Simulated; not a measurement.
# Zn8Ti4, PBE: a self-consistent calculation at fixed positions

Program: an electronic-structure code (development build), plane waves with its own PAW datasets. The cell is strained, with displaced atoms. It was generated, and needn't be a real material.

## Input

Lengths are in Å, energies in eV and positions fractional. Keys for the starting density, mixing and convergence are left out.

```yaml
crystal:
  lattice:
    - [2.550149, 4.427469, -0.017964]
    - [-2.551693, 4.428361, 0.002072]
    - [-0.032484, -0.014875, 8.41597]
  atoms:
    - { symbol: Zn, position: [0.008203, 0.025278, 0.999098] }
    - { symbol: Zn, position: [0.030737, 0.070067, 0.50803] }
    - { symbol: Zn, position: [0.884629, 0.796651, 0.258789] }
    - { symbol: Zn, position: [0.184301, 0.651061, 0.74006] }
    - { symbol: Zn, position: [0.353062, 0.835744, 0.253566] }
    - { symbol: Zn, position: [0.133114, 0.182493, 0.756589] }
    - { symbol: Zn, position: [0.921013, 0.313413, 0.279327] }
    - { symbol: Zn, position: [0.651803, 0.144012, 0.738249] }
    - { symbol: Ti, position: [0.332157, 0.380157, 0.06683] }
    - { symbol: Ti, position: [0.653544, 0.635063, 0.585899] }
    - { symbol: Ti, position: [0.34856, 0.35781, 0.432766] }
    - { symbol: Ti, position: [0.680732, 0.647137, 0.904885] }
kpoints:
  mp_grid: { grid: [4, 4, 2], shift: [0.0, 0.0, 0.5] }
magnetization:
  spin_polarized: false
scf:
  occupations: { method: fermi_dirac }
  lower_state_search: "off"
hamiltonian:
  pseudopotentials: { kind: paw }
  xc: pbe
basis:
  ecutwfc: 420
```

## Result

- Free energy: -36551.3374 eV per cell, -3045.9448 eV per atom (its zero depends on the PAW datasets)
- Energy extrapolated to zero smearing: -36551.0986 eV per cell
- Valence electrons: 144
- k-points at the start of the run: 16
- Spin: not polarised

Electrons near each atom are the smooth valence density's integral over a sphere (radii in Å: Zn 1.40, Ti 1.40). The spheres may overlap, only waves up to 11 Å⁻¹ are summed, and the values aren't ionic charges.

| Atom | Electrons |
|---|---|
| Zn 1 | 11.44 |
| Zn 2 | 11.74 |
| Zn 3 | 11.46 |
| Zn 4 | 11.57 |
| Zn 5 | 11.52 |
| Zn 6 | 11.73 |
| Zn 7 | 11.69 |
| Zn 8 | 11.57 |
| Ti 9 | 10.60 |
| Ti 10 | 10.82 |
| Ti 11 | 10.72 |
| Ti 12 | 10.70 |

Long-wave Fourier components of the smooth valence density, as its integral over the cell times exp(-iG·r), in electrons:

| h k l | d, Å | Re | Im |
|---|---|---|---|
| 0 0 1 | 8.416 | -4.38 | 3.69 |
| 1 1 0 | 4.428 | 11.1 | -8.44 |
| 0 1 0 | 4.421 | 3.12 | -4.95 |
| 1 0 0 | 4.420 | 15.9 | -7.03 |
| 0 0 2 | 4.208 | -18.9 | 2.80 |
| 1 0 -1 | 3.927 | 3.61 | 5.19 |
| 1 1 -1 | 3.924 | 1.92 | 2.45 |
| 0 1 1 | 3.922 | 5.98 | 3.76 |
| 1 1 1 | 3.913 | -2.61 | 6.70 |
| 0 1 -1 | 3.906 | -3.76 | 4.48 |
| 1 0 1 | 3.899 | -2.08 | -5.30 |
| 1 0 -2 | 3.061 | -1.36 | -4.02 |
| 0 1 2 | 3.056 | -0.18 | -8.58 |
| 1 1 -2 | 3.056 | 2.42 | 1.07 |

This state isn't known to be the ground state.
